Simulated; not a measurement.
# CdN4, a composed functional: a self-consistent calculation at fixed positions

Program: an electronic-structure code (development build), plane waves with its own PAW datasets. The cell is a known structure type with other elements put in, then strained and with its atoms displaced. It was generated, and needn't be a real material.

## Input

Lengths are in Å, energies in eV and positions fractional. Keys for the starting density, mixing and convergence are left out.

```yaml
crystal:
  lattice:
    - [3.737834, -0.005421, -0.009624]
    - [-0.005421, 3.738412, 0.023879]
    - [-0.009624, 0.023879, 3.723227]
  atoms:
    - { symbol: Cd, position: [0.990273, 0.01445, 0.9718] }
    - { symbol: "N", position: [0.968441, 0.51505, 0.448906] }
    - { symbol: "N", position: [0.472308, 0.038224, 0.510109] }
    - { symbol: "N", position: [0.515899, 0.561456, 0.044044] }
    - { symbol: "N", position: [0.553231, 0.527331, 0.493196] }
kpoints:
  mp_grid: { grid: [5, 5, 5], shift: [0.5, 0.5, 0.5] }
magnetization:
  spin_polarized: false
scf:
  occupations: { method: cold, width: 0.0302 }
  lower_state_search: "off"
hamiltonian:
  pseudopotentials: { kind: paw }
  xc: { exchange: { b88: 0.71, pbe: 0.29 }, correlation: pbesol }
basis:
  ecutwfc: 420
```

## Result

- Free energy: -9807.0873 eV per cell, -1961.4175 eV per atom (its zero depends on the PAW datasets)
- Energy extrapolated to zero smearing: -9807.0873 eV per cell
- Valence electrons: 40
- k-points at the start of the run: 63
- Spin: not polarised

Electrons near each atom are the smooth valence density's integral over a sphere (radii in Å: Cd 1.40, N 1.02). The spheres may overlap, only waves up to 11 Å⁻¹ are summed, and the values aren't ionic charges.

| Atom | Electrons |
|---|---|
| Cd 1 | 18.54 |
| N 2 | 4.59 |
| N 3 | 4.40 |
| N 4 | 4.48 |
| N 5 | 4.73 |

Long-wave Fourier components of the smooth valence density, as its integral over the cell times exp(-iG·r), in electrons:

| h k l | d, Å | Re | Im |
|---|---|---|---|
| 0 1 0 | 3.738 | 7.96 | 0.14 |
| 1 0 0 | 3.738 | 7.90 | 2.51 |
| 0 0 1 | 3.723 | 7.53 | 0.57 |
| 0 1 1 | 2.655 | 12.8 | 3.97 |
| 1 -1 0 | 2.647 | 12.2 | 0.28 |
| 1 0 -1 | 2.645 | 11.8 | -1.75 |
| 1 1 0 | 2.639 | 11.5 | -3.11 |
| 1 0 1 | 2.631 | 12.1 | 2.03 |
| 0 1 -1 | 2.621 | 11.4 | -4.11 |
| 1 -1 -1 | 2.170 | 14.2 | 2.20 |
| 1 1 1 | 2.159 | 13.9 | 1.59 |
| 1 1 -1 | 2.148 | 14.5 | -1.99 |
| 1 -1 1 | 2.144 | 13.5 | 5.57 |
| 0 2 0 | 1.869 | 14.4 | -4.42 |

This state isn't known to be the ground state.
